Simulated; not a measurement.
# Ga2Te4Ag2, HSE06: a self-consistent calculation at fixed positions

Program: an electronic-structure code (development build), plane waves with its own PAW datasets. The cell is a known structure type with other elements put in, at an estimated volume. It was generated, and needn't be a real material.

## Input

Lengths are in Å, energies in eV and positions fractional. Keys for the starting density, mixing and convergence are left out.

```yaml
crystal:
  lattice:
    - [0.0, 0.0, 6.733368]
    - [4.13369, -4.13369, 3.366684]
    - [4.13369, 4.13369, -3.366684]
  atoms:
    - { symbol: Ga, position: [0.75, 0.5, 0.5] }
    - { symbol: Ga, position: [0.25, 0.5, 0.5] }
    - { symbol: Te, position: [0.67, 0.5, 0.84] }
    - { symbol: Te, position: [0.17, 0.16, 0.5] }
    - { symbol: Te, position: [0.33, 0.5, 0.16] }
    - { symbol: Te, position: [0.83, 0.84, 0.5] }
    - { symbol: Ag, position: [0.25, 0.0, 0.0] }
    - { symbol: Ag, position: [0.75, 0.0, 0.0] }
kpoints:
  mp_grid: { grid: [2, 2, 2], shift: [0, 0, 0] }
magnetization:
  spin_polarized: false
scf:
  occupations: { method: gaussian, width: 0.0671 }
hamiltonian:
  pseudopotentials: { kind: paw }
  xc: hse06
basis:
  ecutwfc: 420
```

## Result

The hybrid ran on the mesh above. Its free energy and density were then corrected to a 4×3×3 mesh, by adding the change that a PBE run showed between the two meshes.

- Free energy: -50693.0460 eV per cell, -6336.6307 eV per atom (its zero depends on the PAW datasets)
- Valence electrons: 128
- k-points at the start of the run: 4
- Spin: not polarised

Electrons near each atom are the smooth valence density's integral over a sphere (radii in Å: Ga 1.40, Te 1.40, Ag 1.40). The spheres may overlap, only waves up to 11 Å⁻¹ are summed, and the values aren't ionic charges.

| Atom | Electrons |
|---|---|
| Ga 1 | 12.07 |
| Ga 2 | 12.07 |
| Te 3 | 14.18 |
| Te 4 | 14.18 |
| Te 5 | 14.18 |
| Te 6 | 14.18 |
| Ag 7 | 17.70 |
| Ag 8 | 17.70 |

Long-wave Fourier components of the smooth valence density, as the integral over the cell of the density times exp(-iG·r), in electrons:

| h k l | d, Å | Re | Im |
|---|---|---|---|
| 0 0 1 | 5.846 | -2.04 | 0.00 |
| 0 1 0 | 5.846 | -2.04 | 0.00 |
| 0 1 1 | 4.134 | 25.8 | 0.00 |
| 0 1 -1 | 4.134 | 25.8 | 0.00 |
| 2 1 -1 | 3.367 | -4.81 | 0.00 |
| 1 0 1 | 3.241 | -29.7 | 0.00 |
| 1 0 -2 | 3.241 | 29.7 | 0.00 |
| 1 1 1 | 3.241 | 29.7 | 0.00 |
| 1 1 -2 | 3.241 | -29.7 | 0.00 |
| 1 2 0 | 3.241 | -29.7 | 0.00 |
| 1 2 -1 | 3.241 | 29.7 | 0.00 |
| 1 -1 0 | 3.241 | 29.7 | 0.00 |
| 1 -1 -1 | 3.241 | -29.7 | 0.00 |
| 0 0 2 | 2.923 | 52.9 | 0.00 |

This state isn't known to be the ground state.
